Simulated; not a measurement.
# Al6Ni4La2, r2SCAN: a self-consistent calculation at fixed positions

Program: an electronic-structure code (development build), plane waves with its own PAW datasets. The cell is a crystal's, with a point defect. It was generated, and needn't be a real material.

## Input

Lengths are in Å, energies in eV and positions fractional. Keys for the starting density, mixing and convergence are left out.

```yaml
crystal:
  lattice:
    - [5.282549, 4.141475, -0.088695]
    - [5.173545, -3.999927, 0.019278]
    - [0.035056, 0.070806, -5.069272]
  atoms:
    - { symbol: Al, position: [0.459805, 0.932213, 0.742036] }
    - { symbol: Al, position: [0.537611, 0.076097, 0.246381] }
    - { symbol: Al, position: [0.913234, 0.484148, 0.252309] }
    - { symbol: Al, position: [0.075642, 0.52174, 0.746967] }
    - { symbol: Ni, position: [0.199714, 0.202141, 0.009905] }
    - { symbol: Ni, position: [0.798335, 0.80528, 0.500088] }
    - { symbol: Ni, position: [0.806231, 0.796439, 0.988673] }
    - { symbol: Al, position: [0.194976, 0.194364, 0.493436] }
    - { symbol: Ni, position: [0.052042, 0.938858, 0.752774] }
    - { symbol: Al, position: [0.934435, 0.067507, 0.250284] }
    - { symbol: La, position: [0.655894, 0.341068, 0.748893] }
    - { symbol: La, position: [0.341834, 0.65854, 0.259783] }
kpoints:
  mp_grid: { grid: [3, 3, 4], shift: [0.5, 0.0, 0.0] }
magnetization:
  spin_polarized: false
scf:
  occupations: { method: gaussian, width: 0.0212 }
  lower_state_search: "off"
hamiltonian:
  pseudopotentials: { kind: paw }
  xc: r2scan
basis:
  ecutwfc: 500
```

## Result

- Free energy: -39158.5477 eV per cell, -3263.2123 eV per atom (its zero depends on the PAW datasets)
- Energy extrapolated to zero smearing: -39158.5469 eV per cell
- Valence electrons: 112
- k-points at the start of the run: 19
- Spin: not polarised

Electrons near each atom are the smooth valence density's integral over a sphere (radii in Å: Al 1.40, Ni 1.38, La 1.40). The spheres may overlap, only waves up to 11 Å⁻¹ are summed, and the values aren't ionic charges.

| Atom | Electrons |
|---|---|
| Al 1 | 2.23 |
| Al 2 | 2.30 |
| Al 3 | 2.31 |
| Al 4 | 2.28 |
| Ni 5 | 17.86 |
| Ni 6 | 17.83 |
| Ni 7 | 17.82 |
| Al 8 | 2.56 |
| Ni 9 | 17.69 |
| Al 10 | 2.35 |
| La 11 | 8.20 |
| La 12 | 8.18 |

Long-wave Fourier components of the smooth valence density, as its integral over the cell times exp(-iG·r), in electrons:

| h k l | d, Å | Re | Im |
|---|---|---|---|
| 1 0 0 | 6.505 | 25.0 | 9.35 |
| 0 1 0 | 6.339 | 24.3 | 19.3 |
| 1 1 0 | 5.226 | -13.3 | 10.2 |
| 0 0 1 | 5.068 | 14.1 | 14.6 |
| 1 -1 0 | 4.069 | 50.2 | -9.39 |
| 1 0 1 | 4.056 | 0.80 | -0.04 |
| 0 1 -1 | 3.984 | 3.44 | -26.5 |
| 1 0 -1 | 3.942 | 10.0 | -26.8 |
| 0 1 1 | 3.933 | 3.97 | -0.30 |
| 1 1 1 | 3.662 | -13.5 | 5.84 |
| 1 1 -1 | 3.615 | -9.33 | -21.7 |
| 2 0 0 | 3.253 | -24.4 | 0.36 |
| 2 1 0 | 3.234 | -25.8 | -10.7 |
| 1 -1 1 | 3.215 | 30.7 | 8.62 |

This state isn't known to be the ground state.
